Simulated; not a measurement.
# PtF6Sr, a composed functional: a self-consistent calculation at fixed positions

Program: an electronic-structure code (development build), plane waves with its own PAW datasets. The cell is a known structure type with other elements put in, then strained and with its atoms displaced. It was generated, and needn't be a real material.

## Input

Lengths are in Å, energies in eV and positions fractional. Keys for the starting density, mixing and convergence are left out.

```yaml
crystal:
  lattice:
    - [5.339027, 0.016647, 0.148585]
    - [-2.655096, 4.719157, -0.132733]
    - [-2.525008, 1.504057, 4.840403]
  atoms:
    - { symbol: Pt, position: [0.99841, 0.981091, 0.99575] }
    - { symbol: F, position: [0.252593, 0.102607, 0.793973] }
    - { symbol: F, position: [0.889791, 0.357948, 0.785146] }
    - { symbol: F, position: [0.633882, 0.745282, 0.794387] }
    - { symbol: F, position: [0.761046, 0.910628, 0.201736] }
    - { symbol: F, position: [0.072405, 0.630649, 0.198996] }
    - { symbol: F, position: [0.355316, 0.261551, 0.216774] }
    - { symbol: Sr, position: [0.509478, 0.520891, 0.511574] }
kpoints:
  mp_grid: { grid: [4, 4, 4], shift: [0.5, 0.0, 0.5] }
magnetization:
  spin_polarized: false
scf:
  occupations: { method: fermi_dirac }
  lower_state_search: "off"
hamiltonian:
  pseudopotentials: { kind: paw }
  xc:
    exchange: { pbe: { weight: 1.0, kappa: 0.488, mu: 0.2144 } }
    correlation: lyp
basis:
  ecutwfc: 420
```

## Result

- Free energy: -20859.6716 eV per cell, -2607.4590 eV per atom (its zero depends on the PAW datasets)
- Energy extrapolated to zero smearing: -20859.6716 eV per cell
- Valence electrons: 70
- k-points at the start of the run: 32
- Spin: not polarised

Electrons near each atom are the smooth valence density's integral over a sphere (radii in Å: Pt 1.40, F 0.96, Sr 1.40). The spheres may overlap, only waves up to 11 Å⁻¹ are summed, and the values aren't ionic charges.

| Atom | Electrons |
|---|---|
| Pt 1 | 17.67 |
| F 2 | 6.79 |
| F 3 | 6.66 |
| F 4 | 6.75 |
| F 5 | 6.76 |
| F 6 | 6.72 |
| F 7 | 6.66 |
| Sr 8 | 8.26 |

Long-wave Fourier components of the smooth valence density, as the integral over the cell of the density times exp(-iG·r), in electrons:

| h k l | d, Å | Re | Im |
|---|---|---|---|
| 0 0 1 | 4.927 | 17.5 | 0.99 |
| 0 1 0 | 4.535 | 8.47 | 1.71 |
| 1 0 0 | 4.491 | 9.80 | 1.50 |
| 1 -1 -1 | 4.343 | 9.10 | -1.67 |
| 1 -1 0 | 4.037 | 24.3 | -1.42 |
| 0 1 1 | 3.937 | 22.8 | 1.60 |
| 1 0 -1 | 3.878 | 23.3 | 1.60 |
| 1 0 1 | 2.948 | 12.4 | -1.05 |
| 0 1 -1 | 2.948 | 12.1 | 1.15 |
| 1 -1 -2 | 2.806 | 9.81 | -1.13 |
| 1 1 0 | 2.721 | -0.89 | 0.60 |
| 1 -2 -1 | 2.704 | -1.90 | -2.05 |
| 2 -1 -1 | 2.666 | -0.27 | -1.17 |
| 1 -1 1 | 2.564 | 5.44 | -1.40 |

This state isn't known to be the ground state.
